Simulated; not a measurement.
# NiO3Ca2, a composed functional: a self-consistent calculation at fixed positions

Program: an electronic-structure code (development build), plane waves with its own PAW datasets. The cell is a known structure type with other elements put in, at an estimated volume. It was generated, and needn't be a real material.

## Input

Lengths are in Å, energies in eV and positions fractional. Keys for the starting density, mixing and convergence are left out.

```yaml
crystal:
  lattice:
    - [2.40906968, 2.27166952, 0.0]
    - [2.40906968, -2.27166952, 0.0]
    - [1.5303646, 0.0, -10.6993537]
  atoms:
    - { symbol: Ni, position: [0.702, 0.702, 0.495], spin: 2.0 }
    - { symbol: O, position: [0.183, 0.183, 0.503] }
    - { symbol: O, position: [0.837, 0.837, 0.323] }
    - { symbol: Ca, position: [0.312, 0.312, 0.273] }
    - { symbol: Ca, position: [0.182, 0.182, 0.719] }
    - { symbol: O, position: [0.718, 0.718, 0.662] }
kpoints:
  mp_grid: { grid: [6, 6, 2], shift: [0, 0, 0] }
magnetization:
  spin_polarized: true
scf:
  occupations: { method: fermi_dirac }
hamiltonian:
  pseudopotentials: { kind: paw }
  xc:
    exchange: pbe
    correlation: pbe
    exx: { coeff: 0.184, omega: 0.143 }
basis:
  ecutwfc: 420
```

## Result

- Free energy: -11178.1520 eV per cell, -1863.0253 eV per atom (its zero depends on the PAW datasets)
- Energy extrapolated to zero smearing: -11178.1308 eV per cell
- Valence electrons: 56
- k-points at the start of the run: 26
- Spin: collinear
- Total spin moment of the cell: about 1.6 μB

Electrons near each atom are the smooth valence density's integral over a sphere (radii in Å: Ni 1.38, O 0.95, Ca 1.40). The spheres may overlap, only waves up to 11 Å⁻¹ are summed, and the values aren't ionic charges. The spin moments are the program's own, from other spheres that don't overlap.

| Atom | Electrons | Spin moment, μB |
|---|---|---|
| Ni 1 | 17.71 | 1.44 |
| O 2 | 5.57 | 0.09 |
| O 3 | 5.71 | -0.01 |
| Ca 4 | 8.56 | 0.00 |
| Ca 5 | 8.57 | 0.00 |
| O 6 | 5.72 | -0.02 |

Long-wave Fourier components of the smooth valence density, as its integral over the cell times exp(-iG·r), in electrons:

| h k l | d, Å | Re | Im |
|---|---|---|---|
| 0 0 1 | 10.699 | -32.4 | -0.79 |
| 0 0 2 | 5.350 | 0.79 | -0.53 |
| 0 0 3 | 3.567 | -2.80 | 0.84 |
| 0 1 0 | 3.290 | -0.42 | 6.77 |
| 1 0 0 | 3.290 | -0.42 | 6.77 |
| 0 1 1 | 3.234 | 1.47 | -9.51 |
| 1 0 1 | 3.234 | 1.47 | -9.51 |
| 0 1 -1 | 3.062 | 1.37 | -12.6 |
| 1 0 -1 | 3.062 | 1.37 | -12.6 |
| 0 1 2 | 2.933 | -3.75 | 14.6 |
| 1 0 2 | 2.933 | -3.75 | 14.6 |
| 0 1 -2 | 2.688 | -2.65 | 12.3 |
| 1 0 -2 | 2.688 | -2.65 | 12.3 |
| 0 0 4 | 2.675 | 21.3 | 1.44 |

This state isn't known to be the ground state.
